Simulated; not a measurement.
# Mn2N2F10, r2SCAN: a self-consistent calculation at fixed positions

Program: an electronic-structure code (development build), plane waves with its own PAW datasets. The cell is a known structure type with other elements put in, then strained and with its atoms displaced. It was generated, and needn't be a real material.

## Input

Lengths are in Å, energies in eV and positions fractional. Keys for the starting density, mixing and convergence are left out.

```yaml
crystal:
  lattice:
    - [4.178432, 3.158755, -0.002936]
    - [4.108286, -3.063019, 0.035071]
    - [3.037408, 0.075641, -6.408097]
  atoms:
    - { symbol: Mn, position: [0.543329, 0.498301, 0.719318] }
    - { symbol: Mn, position: [0.445141, 0.54665, 0.248588] }
    - { symbol: "N", position: [0.999495, 0.961512, 0.031089] }
    - { symbol: "N", position: [0.026326, 0.997254, 0.470971] }
    - { symbol: F, position: [0.985987, 0.105474, 0.697446] }
    - { symbol: F, position: [0.052277, 0.928653, 0.235173] }
    - { symbol: F, position: [0.709676, 0.305587, 0.051096] }
    - { symbol: F, position: [0.672079, 0.303878, 0.454101] }
    - { symbol: F, position: [0.288685, 0.670468, 0.973761] }
    - { symbol: F, position: [0.31999, 0.70832, 0.53712] }
    - { symbol: F, position: [0.718665, 0.820439, 0.111623] }
    - { symbol: F, position: [0.200039, 0.24842, 0.357604] }
    - { symbol: F, position: [0.279109, 0.221919, 0.869293] }
    - { symbol: F, position: [0.79995, 0.721048, 0.586574] }
kpoints:
  mp_grid: { grid: [4, 4, 3], shift: [0.0, 0.0, 0.0] }
magnetization:
  spin_polarized: false
scf:
  occupations: { method: fermi_dirac }
  lower_state_search: "off"
hamiltonian:
  pseudopotentials: { kind: paw }
  xc: r2scan
total_charge: -1
basis:
  ecutwfc: 500
```

## Result

- Free energy: -16647.7886 eV per cell, -1189.1278 eV per atom (its zero depends on the PAW datasets)
- Energy extrapolated to zero smearing: -16647.5189 eV per cell
- Valence electrons: 111
- k-points at the start of the run: 26
- Spin: not polarised

Electrons near each atom are the smooth valence density's integral over a sphere (radii in Å: Mn 1.40, N 1.02, F 0.96). The spheres may overlap, only waves up to 11 Å⁻¹ are summed, and the values aren't ionic charges.

| Atom | Electrons |
|---|---|
| Mn 1 | 14.66 |
| Mn 2 | 14.22 |
| N 3 | 4.40 |
| N 4 | 4.33 |
| F 5 | 6.60 |
| F 6 | 6.73 |
| F 7 | 6.67 |
| F 8 | 6.68 |
| F 9 | 6.68 |
| F 10 | 6.72 |
| F 11 | 6.68 |
| F 12 | 6.71 |
| F 13 | 6.67 |
| F 14 | 6.74 |

Long-wave Fourier components of the smooth valence density, as its integral over the cell times exp(-iG·r), in electrons:

| h k l | d, Å | Re | Im |
|---|---|---|---|
| 0 0 1 | 6.420 | -4.19 | -4.54 |
| 1 0 0 | 4.825 | -11.0 | -3.11 |
| 0 1 0 | 4.753 | -12.2 | 2.19 |
| 1 0 1 | 4.519 | -4.72 | -2.80 |
| 0 1 1 | 4.405 | 7.64 | -2.96 |
| 1 1 1 | 4.080 | 3.33 | 2.19 |
| 1 1 0 | 3.751 | 40.2 | -3.39 |
| 1 0 -1 | 3.420 | 1.48 | -0.24 |
| 0 1 -1 | 3.419 | -0.92 | 3.68 |
| 0 0 2 | 3.210 | -2.86 | -9.10 |
| 1 1 2 | 3.201 | -6.48 | -3.79 |
| 1 -1 0 | 3.110 | 35.5 | 2.43 |
| 1 0 2 | 3.108 | 30.8 | 5.49 |
| 0 1 2 | 3.053 | 29.4 | 4.01 |

This state isn't known to be the ground state.
